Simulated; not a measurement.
# Cu2CaS2, HSE06: a self-consistent calculation at fixed positions

Program: an electronic-structure code (development build), plane waves with its own PAW datasets. The cell is strained, with displaced atoms. It was generated, and needn't be a real material.

## Input

Lengths are in Å, energies in eV and positions fractional. Keys for the starting density, mixing and convergence are left out.

```yaml
crystal:
  lattice:
    - [2.008052, 3.423897, 0.015175]
    - [-2.032331, 3.437914, 0.015925]
    - [-0.001242, 0.029727, 6.573252]
  atoms:
    - { symbol: Cu, position: [0.323733, 0.342949, 0.382581], spin: 1.0 }
    - { symbol: Cu, position: [0.67318, 0.661421, 0.619574], spin: 1.0 }
    - { symbol: Ca, position: [0.002853, 0.005964, 0.007874], spin: 0.0 }
    - { symbol: S, position: [0.330361, 0.322953, 0.744385], spin: 0.0 }
    - { symbol: S, position: [0.690683, 0.652155, 0.253868], spin: 0.0 }
kpoints:
  mp_grid: { grid: [3, 3, 2], shift: [0, 0, 0] }
magnetization:
  spin_polarized: true
scf:
  occupations: { method: cold, width: 0.0688 }
hamiltonian:
  pseudopotentials: { kind: paw }
  xc: hse06
basis:
  ecutwfc: 420
```

## Result

The hybrid ran on the mesh above. Its free energy and density were then corrected to a 5×5×3 mesh, by adding the change that a PBE run showed between the two meshes.

- Free energy: -16876.5437 eV per cell, -3375.3087 eV per atom (its zero depends on the PAW datasets)
- Valence electrons: 60
- k-points at the start of the run: 10
- Spin: collinear, with every site's spin moment under 0.01 μB

Electrons near each atom are the smooth valence density's integral over a sphere (radii in Å: Cu 1.40, Ca 1.40, S 1.32). The spheres may overlap, only waves up to 11 Å⁻¹ are summed, and the values aren't ionic charges.

| Atom | Electrons |
|---|---|
| Cu 1 | 18.53 |
| Cu 2 | 18.51 |
| Ca 3 | 8.42 |
| S 4 | 5.46 |
| S 5 | 5.48 |

Long-wave Fourier components of the smooth valence density, as its integral over the cell times exp(-iG·r), in electrons:

| h k l | d, Å | Re | Im |
|---|---|---|---|
| 0 0 1 | 6.573 | -18.1 | -0.23 |
| 0 1 0 | 3.492 | -13.9 | -0.27 |
| 1 0 0 | 3.471 | -10.7 | -0.05 |
| 1 1 0 | 3.431 | -13.0 | -0.34 |
| 0 0 2 | 3.287 | 2.32 | -0.71 |
| 0 1 1 | 3.090 | 5.39 | 0.02 |
| 0 1 -1 | 3.078 | 29.6 | -0.49 |
| 1 0 1 | 3.075 | 2.79 | -0.71 |
| 1 0 -1 | 3.064 | 28.4 | 1.00 |
| 1 1 1 | 3.053 | 29.3 | -0.98 |
| 1 1 -1 | 3.030 | 3.80 | -0.03 |
| 0 1 2 | 2.399 | 26.7 | -1.05 |
| 1 0 2 | 2.392 | 27.9 | -0.69 |
| 0 1 -2 | 2.388 | -16.8 | 0.40 |

This state isn't known to be the ground state.
